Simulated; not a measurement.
# Sb3Rh, PBE with spin-orbit coupling: a self-consistent calculation at fixed positions

Program: an electronic-structure code (development build), plane waves with its own PAW datasets. The cell is a known structure type with other elements put in, at an estimated volume. It was generated, and needn't be a real material.

## Input

Lengths are in Å, energies in eV and positions fractional. Keys for the starting density, mixing and convergence are left out.

```yaml
crystal:
  lattice:
    - [-2.958749, 2.958749, 2.958749]
    - [2.958749, -2.958749, 2.958749]
    - [2.958749, 2.958749, -2.958749]
  atoms:
    - { symbol: Sb, position: [0.0, 0.5, 0.5] }
    - { symbol: Sb, position: [0.5, 0.0, 0.5] }
    - { symbol: Sb, position: [0.5, 0.5, 0.0] }
    - { symbol: Rh, position: [0.0, 0.0, 0.0], spin: 1, spin_axis: [0.57735, 0.57735, -0.57735] }
kpoints:
  mp_grid: { grid: [4, 4, 4], shift: [0.0, 0.0, 0.0] }
magnetization:
  noncollinear: true
  spin_orbit: true
scf:
  occupations: { method: fermi_dirac, width: 0.1361 }
hamiltonian:
  pseudopotentials: { kind: paw_fr }
  xc: pbe
basis:
  ecutwfc: 420
```

## Result

- Free energy: -25864.8060 eV per cell, -6466.2015 eV per atom (its zero depends on the PAW datasets)
- Energy extrapolated to zero smearing: -25864.7281 eV per cell
- Valence electrons: 62
- k-points at the start of the run: 13
- Spin: spinor wavefunctions, with every site's spin moment under 0.01 μB

Electrons near each atom are the smooth valence density's integral over a sphere (radii in Å: Sb 1.40, Rh 1.40). The spheres may overlap, only waves up to 11 Å⁻¹ are summed, and the values aren't ionic charges.

| Atom | Electrons |
|---|---|
| Sb 1 | 13.05 |
| Sb 2 | 13.05 |
| Sb 3 | 13.05 |
| Rh 4 | 15.96 |

Long-wave Fourier components of the smooth valence density, as its integral over the cell times exp(-iG·r), in electrons:

| h k l | d, Å | Re | Im |
|---|---|---|---|
| 0 0 1 | 4.184 | 2.25 | 0.00 |
| 0 1 0 | 4.184 | 2.25 | 0.00 |
| 0 1 -1 | 4.184 | 2.25 | 0.00 |
| 1 0 0 | 4.184 | 2.25 | 0.00 |
| 1 0 -1 | 4.184 | 2.25 | 0.00 |
| 1 -1 0 | 4.184 | 2.25 | 0.00 |
| 1 1 -1 | 2.959 | 36.7 | 0.00 |
| 1 -1 1 | 2.959 | 36.7 | 0.00 |
| 1 -1 -1 | 2.959 | 36.7 | 0.00 |
| 2 0 -1 | 2.416 | 1.36 | 0.00 |
| 2 -1 0 | 2.416 | 1.36 | 0.00 |
| 0 1 1 | 2.416 | 1.36 | 0.00 |
| 0 1 -2 | 2.416 | 1.36 | 0.00 |
| 0 2 -1 | 2.416 | 1.36 | 0.00 |

This state isn't known to be the ground state.
